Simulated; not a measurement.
# Cs2InLuF6, a composed functional: a self-consistent calculation at fixed positions

Program: an electronic-structure code (development build), plane waves with its own PAW datasets. The cell is a crystal's, with a point defect. It was generated, and needn't be a real material.

## Input

Lengths are in Å, energies in eV and positions fractional. Keys for the starting density, mixing and convergence are left out.

```yaml
crystal:
  lattice:
    - [0.013485, 4.319003, 4.404873]
    - [4.379038, 0.004755, 4.413603]
    - [4.336585, 4.28528, 0.047209]
  atoms:
    - { symbol: Cs, position: [0.247699, 0.2662, 0.243244] }
    - { symbol: Cs, position: [0.755574, 0.750257, 0.736197] }
    - { symbol: In, position: [0.009198, 0.987034, 0.988729] }
    - { symbol: Lu, position: [0.49056, 0.50288, 0.518279] }
    - { symbol: F, position: [0.750775, 0.254607, 0.220343] }
    - { symbol: F, position: [0.233248, 0.772284, 0.232928] }
    - { symbol: F, position: [0.211958, 0.75363, 0.788887] }
    - { symbol: F, position: [0.763894, 0.241777, 0.759483] }
    - { symbol: F, position: [0.231307, 0.229736, 0.764316] }
    - { symbol: F, position: [0.777439, 0.753769, 0.23305] }
kpoints:
  mp_grid: { grid: [4, 4, 4], shift: [0.5, 0.0, 0.0] }
magnetization:
  spin_polarized: false
scf:
  occupations: { method: fermi_dirac, width: 0.0691 }
  lower_state_search: "off"
hamiltonian:
  pseudopotentials: { kind: paw }
  xc:
    exchange: { pbe: { weight: 1.0, kappa: 0.532, mu: 0.197 } }
    correlation: lda
total_charge: -1
basis:
  ecutwfc: 420
```

## Result

- Free energy: -36690.4567 eV per cell, -3669.0457 eV per atom (its zero depends on the PAW datasets)
- Energy extrapolated to zero smearing: -36690.3861 eV per cell
- Valence electrons: 99
- k-points at the start of the run: 32
- Spin: not polarised

Electrons near each atom are the smooth valence density's integral over a sphere (radii in Å: Cs 1.40, In 1.40, Lu 1.40, F 0.96). The spheres may overlap, only waves up to 11 Å⁻¹ are summed, and the values aren't ionic charges.

| Atom | Electrons |
|---|---|
| Cs 1 | 6.82 |
| Cs 2 | 6.82 |
| In 3 | 12.38 |
| Lu 4 | 23.10 |
| F 5 | 6.75 |
| F 6 | 6.79 |
| F 7 | 6.85 |
| F 8 | 6.80 |
| F 9 | 6.78 |
| F 10 | 6.78 |

Long-wave Fourier components of the smooth valence density, as its integral over the cell times exp(-iG·r), in electrons:

| h k l | d, Å | Re | Im |
|---|---|---|---|
| 1 1 1 | 5.042 | -6.53 | 2.61 |
| 0 1 0 | 5.035 | -9.35 | 1.22 |
| 1 0 0 | 5.022 | -5.97 | -1.68 |
| 0 0 1 | 4.970 | -5.96 | 3.05 |
| 1 1 0 | 4.385 | 32.6 | 2.09 |
| 0 1 1 | 4.351 | 32.4 | -0.24 |
| 1 0 1 | 4.300 | 32.5 | -1.09 |
| 1 2 1 | 3.109 | 20.7 | -2.54 |
| 2 1 1 | 3.084 | 20.9 | 1.94 |
| 1 0 -1 | 3.069 | 21.1 | 0.30 |
| 1 -1 0 | 3.069 | 20.6 | -2.47 |
| 0 1 -1 | 3.057 | 20.2 | 1.33 |
| 1 1 2 | 3.048 | 20.4 | -1.67 |
| 2 2 1 | 2.652 | -12.5 | 1.00 |

This state isn't known to be the ground state.
